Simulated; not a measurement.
# As4Er2Ni8, r2SCAN: a self-consistent calculation at fixed positions

Program: an electronic-structure code (development build), plane waves with its own PAW datasets. The cell is strained, with displaced atoms. It was generated, and needn't be a real material.

## Input

Lengths are in Å, energies in eV and positions fractional. Keys for the starting density, mixing and convergence are left out.

```yaml
crystal:
  lattice:
    - [7.230009, -0.003376, 0.103403]
    - [-0.003376, 7.284499, -0.020094]
    - [0.053839, -0.010462, 3.726067]
  atoms:
    - { symbol: As, position: [0.239571, 0.770394, 0.021611] }
    - { symbol: As, position: [0.702544, 0.703422, 0.455341] }
    - { symbol: As, position: [0.810297, 0.222541, 0.039701] }
    - { symbol: As, position: [0.293629, 0.290153, 0.470665] }
    - { symbol: Er, position: [0.988647, 0.014063, 0.483629] }
    - { symbol: Er, position: [0.507487, 0.494654, 0.966471] }
    - { symbol: Ni, position: [0.353472, 0.097003, 0.951276] }
    - { symbol: Ni, position: [0.427891, 0.856885, 0.570776] }
    - { symbol: Ni, position: [0.643659, 0.916232, 0.039952] }
    - { symbol: Ni, position: [0.559979, 0.161034, 0.518267] }
    - { symbol: Ni, position: [0.864456, 0.399193, 0.550071] }
    - { symbol: Ni, position: [0.929438, 0.62897, 0.971182] }
    - { symbol: Ni, position: [0.166094, 0.592442, 0.508235] }
    - { symbol: Ni, position: [0.087004, 0.359009, 0.992643] }
kpoints:
  mp_grid: { grid: [3, 3, 5], shift: [0.0, 0.0, 0.0] }
magnetization:
  spin_polarized: false
scf:
  occupations: { method: fermi_dirac, width: 0.0139 }
  lower_state_search: standard
hamiltonian:
  pseudopotentials: { kind: paw }
  xc: r2scan
basis:
  ecutwfc: 500
```

## Result

- Free energy: -90420.0170 eV per cell, -6458.5726 eV per atom (its zero depends on the PAW datasets)
- Energy extrapolated to zero smearing: -90419.9925 eV per cell
- Valence electrons: 248
- k-points at the start of the run: 23
- Spin: not polarised

Electrons near each atom are the smooth valence density's integral over a sphere (radii in Å: As 1.40, Er 1.40, Ni 1.38). The spheres may overlap, only waves up to 11 Å⁻¹ are summed, and the values aren't ionic charges.

| Atom | Electrons |
|---|---|
| As 1 | 14.57 |
| As 2 | 14.52 |
| As 3 | 14.67 |
| As 4 | 14.69 |
| Er 5 | 20.06 |
| Er 6 | 20.17 |
| Ni 7 | 18.06 |
| Ni 8 | 18.12 |
| Ni 9 | 17.87 |
| Ni 10 | 18.07 |
| Ni 11 | 18.07 |
| Ni 12 | 17.85 |
| Ni 13 | 18.02 |
| Ni 14 | 18.14 |

Long-wave Fourier components of the smooth valence density, as the integral over the cell of the density times exp(-iG·r), in electrons:

| h k l | d, Å | Re | Im |
|---|---|---|---|
| 0 1 0 | 7.284 | -5.56 | -6.42 |
| 1 0 0 | 7.228 | -4.13 | -3.49 |
| 1 -1 0 | 5.133 | -29.3 | 7.15 |
| 1 1 0 | 5.129 | -27.1 | -3.14 |
| 0 0 1 | 3.725 | 0.80 | 9.85 |
| 0 2 0 | 3.642 | 0.72 | -3.24 |
| 2 0 0 | 3.614 | 13.5 | 8.12 |
| 1 0 1 | 3.350 | 3.54 | -5.70 |
| 0 1 -1 | 3.324 | -11.3 | 7.30 |
| 0 1 1 | 3.309 | -8.45 | -3.43 |
| 1 0 -1 | 3.273 | -9.95 | 5.89 |
| 1 -2 0 | 3.254 | 5.44 | 6.70 |
| 1 2 0 | 3.252 | 3.37 | 0.23 |
| 2 -1 0 | 3.238 | -10.9 | 12.5 |

This state isn't known to be the ground state. Spin polarisation was switched off, and a magnetic state may lie much lower.
